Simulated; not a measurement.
# RbP3Zn4, a composed functional: a self-consistent calculation at fixed positions

Program: an electronic-structure code (development build), plane waves with its own PAW datasets. The cell is a known structure type with other elements put in, at an estimated volume, with no exact symmetry. It was generated, and needn't be a real material.

## Input

Lengths are in Å, energies in eV and positions fractional. Keys for the starting density, mixing and convergence are left out.

```yaml
crystal:
  lattice:
    - [4.08017576, -0.0606265, 0.01705925]
    - [-0.0606265, 4.06791483, -0.03393036]
    - [0.04314567, -0.08581745, 10.67202285]
  atoms:
    - { symbol: Rb, position: [0.997855, 0.011064, 0.501842] }
    - { symbol: P, position: [0.495303, 0.493883, 0.280565] }
    - { symbol: P, position: [0.492775, 0.520538, 0.722932] }
    - { symbol: P, position: [0.995298, 0.006251, 0.003375] }
    - { symbol: Zn, position: [0.002815, 0.480943, 0.154636] }
    - { symbol: Zn, position: [0.504948, 0.993342, 0.152987] }
    - { symbol: Zn, position: [0.980807, 0.483212, 0.842165] }
    - { symbol: Zn, position: [0.500106, 0.997397, 0.846825] }
kpoints:
  mp_grid: { grid: [5, 5, 2], shift: [0.0, 0.5, 0.0] }
magnetization:
  spin_polarized: false
scf:
  occupations: { method: fermi_dirac }
  lower_state_search: "off"
hamiltonian:
  pseudopotentials: { kind: paw }
  xc: { exchange: { pbe: 0.89, rpbe: 0.11 }, correlation: lda }
basis:
  ecutwfc: 420
```

## Result

- Free energy: -19038.9478 eV per cell, -2379.8685 eV per atom (its zero depends on the PAW datasets)
- Energy extrapolated to zero smearing: -19038.9464 eV per cell
- Valence electrons: 72
- k-points at the start of the run: 26
- Spin: not polarised

Electrons near each atom are the smooth valence density's integral over a sphere (radii in Å: Rb 1.40, P 1.39, Zn 1.40). The spheres may overlap, only waves up to 11 Å⁻¹ are summed, and the values aren't ionic charges.

| Atom | Electrons |
|---|---|
| Rb 1 | 7.47 |
| P 2 | 4.57 |
| P 3 | 4.60 |
| P 4 | 4.65 |
| Zn 5 | 11.29 |
| Zn 6 | 11.29 |
| Zn 7 | 11.29 |
| Zn 8 | 11.30 |

Long-wave Fourier components of the smooth valence density, as its integral over the cell times exp(-iG·r), in electrons:

| h k l | d, Å | Re | Im |
|---|---|---|---|
| 0 0 1 | 10.671 | 20.8 | 0.14 |
| 0 0 2 | 5.335 | -11.9 | -0.32 |
| 1 0 0 | 4.079 | 2.43 | 1.24 |
| 0 1 0 | 4.066 | 2.62 | -1.85 |
| 0 1 -1 | 3.820 | -0.80 | -0.56 |
| 1 0 1 | 3.820 | -2.69 | 0.78 |
| 1 0 -1 | 3.800 | -1.07 | 0.72 |
| 0 1 1 | 3.779 | -1.53 | -0.74 |
| 0 0 3 | 3.557 | -35.5 | -0.64 |
| 0 1 -2 | 3.260 | 11.3 | 0.15 |
| 1 0 2 | 3.253 | 9.38 | -0.66 |
| 1 0 -2 | 3.228 | 11.0 | 0.28 |
| 0 1 2 | 3.209 | 11.4 | -0.17 |
| 1 -1 0 | 2.923 | -23.9 | 2.54 |

This state isn't known to be the ground state.
